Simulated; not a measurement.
# NiO3Ca2, ωPBEh: a self-consistent calculation at fixed positions

Program: an electronic-structure code (development build), plane waves with its own PAW datasets. The cell is a known structure type with other elements put in, then strained and with its atoms displaced. It was generated, and needn't be a real material.

## Input

Lengths are in Å, energies in eV and positions fractional. Keys for the starting density, mixing and convergence are left out.

```yaml
crystal:
  lattice:
    - [2.393849, 2.259155, -0.014626]
    - [2.3685, -2.232273, -0.010137]
    - [1.567633, 0.019109, -10.714748]
  atoms:
    - { symbol: Ni, position: [0.776148, 0.749588, 0.493152], spin: 2.0 }
    - { symbol: O, position: [0.191312, 0.135878, 0.499396] }
    - { symbol: O, position: [0.89762, 0.816956, 0.312088] }
    - { symbol: Ca, position: [0.304144, 0.306011, 0.280907] }
    - { symbol: Ca, position: [0.245643, 0.152283, 0.720408] }
    - { symbol: O, position: [0.720466, 0.721102, 0.675883] }
kpoints:
  mp_grid: { grid: [6, 6, 2], shift: [0, 0, 0] }
magnetization:
  spin_polarized: true
scf:
  occupations: { method: fermi_dirac }
hamiltonian:
  pseudopotentials: { kind: paw }
  xc: wpbeh
basis:
  ecutwfc: 420
```

## Result

- Free energy: -11181.9960 eV per cell, -1863.6660 eV per atom (its zero depends on the PAW datasets)
- Energy extrapolated to zero smearing: -11181.9804 eV per cell
- Valence electrons: 56
- k-points at the start of the run: 40
- Spin: collinear
- Total spin moment of the cell: about 1.9 μB

Electrons near each atom are the smooth valence density's integral over a sphere (radii in Å: Ni 1.38, O 0.95, Ca 1.40). The spheres may overlap, only waves up to 11 Å⁻¹ are summed, and the values aren't ionic charges. The spin moments are the program's own, from other spheres that don't overlap.

| Atom | Electrons | Spin moment, μB |
|---|---|---|
| Ni 1 | 17.65 | 1.58 |
| O 2 | 5.66 | 0.14 |
| O 3 | 5.76 | 0.01 |
| Ca 4 | 8.81 | 0.00 |
| Ca 5 | 8.66 | 0.00 |
| O 6 | 5.73 | 0.00 |

Long-wave Fourier components of the smooth valence density, as its integral over the cell times exp(-iG·r), in electrons:

| h k l | d, Å | Re | Im |
|---|---|---|---|
| 0 0 1 | 10.706 | -32.1 | -0.95 |
| 0 0 2 | 5.353 | -0.61 | 0.96 |
| 0 0 3 | 3.569 | -2.54 | -0.90 |
| 1 0 0 | 3.268 | 5.18 | 5.26 |
| 0 1 0 | 3.232 | 5.61 | 8.95 |
| 1 0 1 | 3.222 | -5.37 | -12.6 |
| 0 1 1 | 3.185 | -3.98 | -9.23 |
| 1 0 -1 | 3.037 | -3.90 | -7.61 |
| 0 1 -1 | 3.011 | -3.31 | -14.2 |
| 1 0 2 | 2.930 | 3.80 | 16.8 |
| 0 1 2 | 2.900 | 0.78 | 13.2 |
| 0 0 4 | 2.677 | 23.3 | 1.96 |
| 1 0 -2 | 2.667 | 2.63 | 11.0 |
| 0 1 -2 | 2.651 | 0.99 | 12.4 |

This state isn't known to be the ground state.
